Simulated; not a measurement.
# Ce8O15C, LDA: a self-consistent calculation at fixed positions

Program: an electronic-structure code (development build), plane waves with its own PAW datasets. The cell is a crystal's, with a point defect. It was generated, and needn't be a real material.

## Input

Lengths are in Å, energies in eV and positions fractional. Keys for the starting density, mixing and convergence are left out.

```yaml
crystal:
  lattice:
    - [0.0, 5.47389076, 5.47389076]
    - [5.47389076, 0.0, 5.47389076]
    - [5.47389076, 5.47389076, 0.0]
  atoms:
    - { symbol: Ce, position: [0.0, 0.0, 0.0] }
    - { symbol: Ce, position: [0.0, 0.0, 0.5] }
    - { symbol: Ce, position: [0.0, 0.5, 0.0] }
    - { symbol: Ce, position: [0.0, 0.5, 0.5] }
    - { symbol: Ce, position: [0.5, 0.0, 0.0] }
    - { symbol: Ce, position: [0.5, 0.0, 0.5] }
    - { symbol: Ce, position: [0.5, 0.5, 0.0] }
    - { symbol: Ce, position: [0.5, 0.5, 0.5] }
    - { symbol: O, position: [0.125, 0.125, 0.125] }
    - { symbol: O, position: [0.125, 0.125, 0.625] }
    - { symbol: O, position: [0.125, 0.625, 0.125] }
    - { symbol: O, position: [0.125, 0.625, 0.625] }
    - { symbol: O, position: [0.625, 0.125, 0.125] }
    - { symbol: O, position: [0.625, 0.125, 0.625] }
    - { symbol: O, position: [0.625, 0.625, 0.125] }
    - { symbol: O, position: [0.625, 0.625, 0.625] }
    - { symbol: O, position: [0.375, 0.375, 0.375] }
    - { symbol: O, position: [0.375, 0.375, 0.875] }
    - { symbol: O, position: [0.375, 0.875, 0.375] }
    - { symbol: O, position: [0.375, 0.875, 0.875] }
    - { symbol: O, position: [0.875, 0.375, 0.375] }
    - { symbol: O, position: [0.875, 0.375, 0.875] }
    - { symbol: O, position: [0.875, 0.875, 0.375] }
    - { symbol: C, position: [0.875, 0.875, 0.875], spin: 1.0 }
kpoints:
  mp_grid: { grid: [3, 3, 3], shift: [0.0, 0.0, 0.0] }
magnetization:
  spin_polarized: true
scf:
  occupations: { method: fermi_dirac, width: 0.0153 }
hamiltonian:
  pseudopotentials: { kind: paw }
  xc: lda
basis:
  ecutwfc: 420
total_charge: -1
```

## Result

- Free energy: -59778.4910 eV per cell, -2490.7705 eV per atom (its zero depends on the PAW datasets)
- Energy extrapolated to zero smearing: -59778.4777 eV per cell
- Valence electrons: 191
- k-points at the start of the run: 4
- Spin: collinear
- Total spin moment of the cell: about 1.0 μB

Electrons near each atom are the smooth valence density's integral over a sphere (radii in Å: Ce 1.40, O 0.95, C 1.06). The spheres may overlap, only waves up to 11 Å⁻¹ are summed, and the values aren't ionic charges. The spin moments are the program's own, from other spheres that don't overlap.

| Atom | Electrons | Spin moment, μB |
|---|---|---|
| Ce 1 | 9.50 | 0.03 |
| Ce 2 | 9.50 | 0.03 |
| Ce 3 | 9.50 | 0.03 |
| Ce 4 | 9.44 | 0.00 |
| Ce 5 | 9.50 | 0.03 |
| Ce 6 | 9.44 | 0.00 |
| Ce 7 | 9.44 | 0.00 |
| Ce 8 | 9.44 | 0.00 |
| O 9 | 5.65 | 0.02 |
| O 10 | 5.65 | 0.02 |
| O 11 | 5.65 | 0.02 |
| O 12 | 5.65 | 0.02 |
| O 13 | 5.65 | 0.02 |
| O 14 | 5.65 | 0.02 |
| O 15 | 5.65 | 0.02 |
| O 16 | 5.65 | 0.00 |
| O 17 | 5.65 | 0.00 |
| O 18 | 5.65 | 0.01 |
| O 19 | 5.65 | 0.01 |
| O 20 | 5.65 | 0.01 |
| O 21 | 5.65 | 0.01 |
| O 22 | 5.65 | 0.01 |
| O 23 | 5.65 | 0.01 |
| C 24 | 3.65 | 0.52 |

Long-wave Fourier components of the smooth valence density, as its integral over the cell times exp(-iG·r), in electrons:

| h k l | d, Å | Re | Im |
|---|---|---|---|
| 0 0 1 | 6.321 | -1.40 | -1.42 |
| 0 1 0 | 6.321 | -1.40 | -1.42 |
| 1 0 0 | 6.321 | -1.40 | -1.42 |
| 1 1 1 | 6.321 | 1.40 | -1.42 |
| 0 1 1 | 5.474 | 0.00 | -2.05 |
| 1 0 1 | 5.474 | 0.00 | -2.05 |
| 1 1 0 | 5.474 | 0.00 | -2.05 |
| 0 1 -1 | 3.871 | -2.09 | 0.00 |
| 1 0 -1 | 3.871 | -2.09 | 0.00 |
| 1 1 2 | 3.871 | 2.09 | 0.00 |
| 1 2 1 | 3.871 | 2.09 | 0.00 |
| 1 -1 0 | 3.871 | -2.09 | 0.00 |
| 2 1 1 | 3.871 | 2.09 | 0.00 |
| 0 1 2 | 3.301 | 1.52 | -1.50 |

This state isn't known to be the ground state. An open f shell has many self-consistent states, and a run often ends in a higher one.
